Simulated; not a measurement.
# Co6Se8, r2SCAN: a self-consistent calculation at fixed positions

Program: an electronic-structure code (development build), plane waves with its own PAW datasets. The cell is a known structure type with other elements put in, then strained and with its atoms displaced. It was generated, and needn't be a real material.

## Input

Lengths are in Å, energies in eV and positions fractional. Keys for the starting density, mixing and convergence are left out.

```yaml
crystal:
  lattice:
    - [-0.119025, 4.910118, 5.065585]
    - [4.941931, 0.03963, 4.90693]
    - [5.07363, 4.883161, -0.092069]
  atoms:
    - { symbol: Co, position: [0.997485, 0.998673, 0.005008] }
    - { symbol: Co, position: [0.247081, 0.253149, 0.249644] }
    - { symbol: Co, position: [0.120061, 0.622997, 0.628788] }
    - { symbol: Co, position: [0.624049, 0.625866, 0.129134] }
    - { symbol: Co, position: [0.624929, 0.130838, 0.618037] }
    - { symbol: Co, position: [0.626097, 0.62504, 0.620654] }
    - { symbol: Se, position: [0.371329, 0.371901, 0.377832] }
    - { symbol: Se, position: [0.376051, 0.876169, 0.875083] }
    - { symbol: Se, position: [0.375539, 0.371127, 0.873093] }
    - { symbol: Se, position: [0.873831, 0.369682, 0.881788] }
    - { symbol: Se, position: [0.871557, 0.369514, 0.375297] }
    - { symbol: Se, position: [0.877281, 0.873461, 0.873822] }
    - { symbol: Se, position: [0.374004, 0.874164, 0.378384] }
    - { symbol: Se, position: [0.878391, 0.866039, 0.374856] }
kpoints:
  mp_grid: { grid: [3, 3, 3], shift: [0.5, 0.5, 0.0] }
magnetization:
  spin_polarized: false
scf:
  occupations: { method: fermi_dirac }
  lower_state_search: "off"
hamiltonian:
  pseudopotentials: { kind: paw }
  xc: r2scan
basis:
  ecutwfc: 500
```

## Result

- Free energy: -74616.3640 eV per cell, -5329.7403 eV per atom (its zero depends on the PAW datasets)
- Energy extrapolated to zero smearing: -74616.2036 eV per cell
- Valence electrons: 230
- k-points at the start of the run: 14
- Spin: not polarised

Electrons near each atom are the smooth valence density's integral over a sphere (radii in Å: Co 1.39, Se 1.40). The spheres may overlap, only waves up to 11 Å⁻¹ are summed, and the values aren't ionic charges.

| Atom | Electrons |
|---|---|
| Co 1 | 17.57 |
| Co 2 | 17.51 |
| Co 3 | 16.68 |
| Co 4 | 16.66 |
| Co 5 | 16.65 |
| Co 6 | 16.64 |
| Se 7 | 15.27 |
| Se 8 | 15.13 |
| Se 9 | 15.17 |
| Se 10 | 15.29 |
| Se 11 | 15.19 |
| Se 12 | 15.23 |
| Se 13 | 15.25 |
| Se 14 | 15.22 |

Long-wave Fourier components of the smooth valence density, as the integral over the cell of the density times exp(-iG·r), in electrons:

| h k l | d, Å | Re | Im |
|---|---|---|---|
| 1 0 0 | 5.875 | -5.53 | 6.75 |
| 0 0 1 | 5.832 | -7.33 | 5.25 |
| 1 1 1 | 5.698 | -6.92 | -6.65 |
| 0 1 0 | 5.637 | -6.67 | 5.54 |
| 0 1 1 | 5.063 | 0.94 | -0.07 |
| 1 1 0 | 5.027 | -0.21 | 0.37 |
| 1 0 1 | 4.877 | 1.88 | -0.51 |
| 1 0 -1 | 3.659 | 27.4 | 0.03 |
| 2 1 1 | 3.524 | 27.1 | -1.19 |
| 1 1 2 | 3.518 | 27.0 | -1.43 |
| 1 -1 0 | 3.507 | 27.0 | -1.11 |
| 1 2 1 | 3.482 | 26.9 | 1.46 |
| 0 1 -1 | 3.477 | 27.0 | -0.02 |
| 1 -1 -1 | 3.083 | 29.3 | 32.1 |

This state isn't known to be the ground state. Spin polarisation was switched off, and a magnetic state may lie much lower.
